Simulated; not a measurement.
# Sn2Ca6H4, r2SCAN: a self-consistent calculation at fixed positions

Program: an electronic-structure code (development build), plane waves with its own PAW datasets. The cell is strained, with displaced atoms. It was generated, and needn't be a real material.

## Input

Lengths are in Å, energies in eV and positions fractional. Keys for the starting density, mixing and convergence are left out.

```yaml
crystal:
  lattice:
    - [4.655145, 5.930861, 0.099243]
    - [4.213056, -5.586163, -0.182362]
    - [0.048938, -0.129274, -5.176502]
  atoms:
    - { symbol: Sn, position: [0.684696, 0.295919, 0.784323] }
    - { symbol: Sn, position: [0.311341, 0.721648, 0.225797] }
    - { symbol: Ca, position: [0.135662, 0.942706, 0.774314] }
    - { symbol: Ca, position: [0.905228, 0.109804, 0.201029] }
    - { symbol: Ca, position: [0.621231, 0.860089, 0.738851] }
    - { symbol: Ca, position: [0.367834, 0.134211, 0.273948] }
    - { symbol: Ca, position: [0.817818, 0.595138, 0.26211] }
    - { symbol: Ca, position: [0.204047, 0.400531, 0.760593] }
    - { symbol: H, position: [0.144028, 0.130368, 0.0661] }
    - { symbol: H, position: [0.840207, 0.832586, 0.51567] }
    - { symbol: H, position: [0.851634, 0.861896, 0.997607] }
    - { symbol: H, position: [0.15486, 0.157046, 0.460185] }
kpoints:
  mp_grid: { grid: [3, 3, 4], shift: [0.5, 0.5, 0.5] }
magnetization:
  spin_polarized: false
scf:
  occupations: { method: fermi_dirac }
  lower_state_search: "off"
hamiltonian:
  pseudopotentials: { kind: paw }
  xc: r2scan
basis:
  ecutwfc: 500
```

## Result

- Free energy: -23077.5677 eV per cell, -1923.1306 eV per atom (its zero depends on the PAW datasets)
- Energy extrapolated to zero smearing: -23077.5632 eV per cell
- Valence electrons: 92
- k-points at the start of the run: 18
- Spin: not polarised

Electrons near each atom are the smooth valence density's integral over a sphere (radii in Å: Sn 1.40, Ca 1.40, H 0.66). The spheres may overlap, only waves up to 11 Å⁻¹ are summed, and the values aren't ionic charges.

| Atom | Electrons |
|---|---|
| Sn 1 | 12.31 |
| Sn 2 | 12.33 |
| Ca 3 | 8.52 |
| Ca 4 | 8.58 |
| Ca 5 | 8.47 |
| Ca 6 | 8.62 |
| Ca 7 | 8.38 |
| Ca 8 | 8.36 |
| H 9 | 0.77 |
| H 10 | 0.69 |
| H 11 | 0.72 |
| H 12 | 0.73 |

Long-wave Fourier components of the smooth valence density, as its integral over the cell times exp(-iG·r), in electrons:

| h k l | d, Å | Re | Im |
|---|---|---|---|
| 1 0 0 | 7.287 | -0.76 | -2.58 |
| 0 1 0 | 6.758 | 8.38 | -2.02 |
| 1 -1 0 | 5.740 | -4.87 | -1.52 |
| 0 0 1 | 5.171 | 5.96 | -0.38 |
| 1 1 0 | 4.423 | 7.46 | -5.16 |
| 1 0 -1 | 4.246 | 9.70 | 3.33 |
| 0 1 1 | 4.202 | 11.2 | -1.81 |
| 1 0 1 | 4.189 | -5.54 | -2.25 |
| 0 1 -1 | 4.018 | -8.87 | -1.53 |
| 1 -1 -1 | 3.942 | 0.12 | 0.16 |
| 1 -1 1 | 3.749 | -4.42 | 3.57 |
| 2 0 0 | 3.644 | -23.1 | 0.58 |
| 2 -1 0 | 3.616 | 16.0 | -0.61 |
| 1 -2 0 | 3.417 | 14.1 | 2.00 |

This state isn't known to be the ground state.
